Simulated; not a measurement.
# Tb2Hg4, a composed functional: a self-consistent calculation at fixed positions

Program: an electronic-structure code (development build), plane waves with its own PAW datasets. The cell is a known structure type with other elements put in, at an estimated volume. It was generated, and needn't be a real material.

## Input

Lengths are in Å, energies in eV and positions fractional. Keys for the starting density, mixing and convergence are left out.

```yaml
crystal:
  lattice:
    - [0.0, 4.4422588, 4.4422588]
    - [4.4422588, 0.0, 4.4422588]
    - [4.4422588, 4.4422588, 0.0]
  atoms:
    - { symbol: Tb, position: [0.0, 0.0, 0.0], spin: 6.0 }
    - { symbol: Tb, position: [0.25, 0.25, 0.25], spin: 6.0 }
    - { symbol: Hg, position: [0.625, 0.625, 0.625], spin: 0.0 }
    - { symbol: Hg, position: [0.125, 0.625, 0.625], spin: 0.0 }
    - { symbol: Hg, position: [0.625, 0.625, 0.125], spin: 0.0 }
    - { symbol: Hg, position: [0.625, 0.125, 0.625], spin: 0.0 }
kpoints:
  mp_grid: { grid: [4, 4, 4], shift: [0, 0, 0] }
magnetization:
  spin_polarized: true
scf:
  occupations: { method: methfessel_paxton, width: 0.1542 }
hamiltonian:
  pseudopotentials: { kind: paw }
  xc:
    exchange: pbe
    correlation: pbe
    exx: { coeff: 0.437, omega: 0.287 }
basis:
  ecutwfc: 420
```

## Result

- Free energy: -75172.3874 eV per cell, -12528.7312 eV per atom (its zero depends on the PAW datasets)
- Energy extrapolated to zero smearing: -75172.3891 eV per cell
- Valence electrons: 118
- k-points at the start of the run: 8
- Spin: collinear
- Total spin moment of the cell: about 14.9 μB

Electrons near each atom are the smooth valence density's integral over a sphere (radii in Å: Tb 1.40, Hg 1.40). The spheres may overlap, only waves up to 11 Å⁻¹ are summed, and the values aren't ionic charges. The spin moments are the program's own, from other spheres that don't overlap.

| Atom | Electrons | Spin moment, μB |
|---|---|---|
| Tb 1 | 16.47 | 6.74 |
| Tb 2 | 16.47 | 6.74 |
| Hg 3 | 18.52 | 0.04 |
| Hg 4 | 18.52 | 0.04 |
| Hg 5 | 18.52 | 0.04 |
| Hg 6 | 18.52 | 0.04 |

Long-wave Fourier components of the smooth valence density, as its integral over the cell times exp(-iG·r), in electrons:

| h k l | d, Å | Re | Im |
|---|---|---|---|
| 0 0 1 | 5.130 | -8.45 | 8.45 |
| 0 1 0 | 5.130 | -8.45 | 8.45 |
| 1 0 0 | 5.130 | -8.45 | 8.45 |
| 1 1 1 | 5.130 | -8.45 | -8.45 |
| 1 2 1 | 3.141 | 23.4 | 0.00 |
| 2 1 1 | 3.141 | 23.4 | 0.00 |
| 0 1 -1 | 3.141 | 23.4 | 0.00 |
| 1 0 -1 | 3.141 | 23.4 | 0.00 |
| 1 1 2 | 3.141 | 23.5 | 0.00 |
| 1 -1 0 | 3.141 | 23.5 | 0.00 |
| 0 1 2 | 2.679 | 26.4 | 26.3 |
| 0 2 1 | 2.679 | 26.4 | 26.3 |
| 1 0 2 | 2.679 | 26.3 | 26.4 |
| 1 1 -1 | 2.679 | 26.3 | -26.3 |

This state isn't known to be the ground state. An open f shell has many self-consistent states, and a run often ends in a higher one.
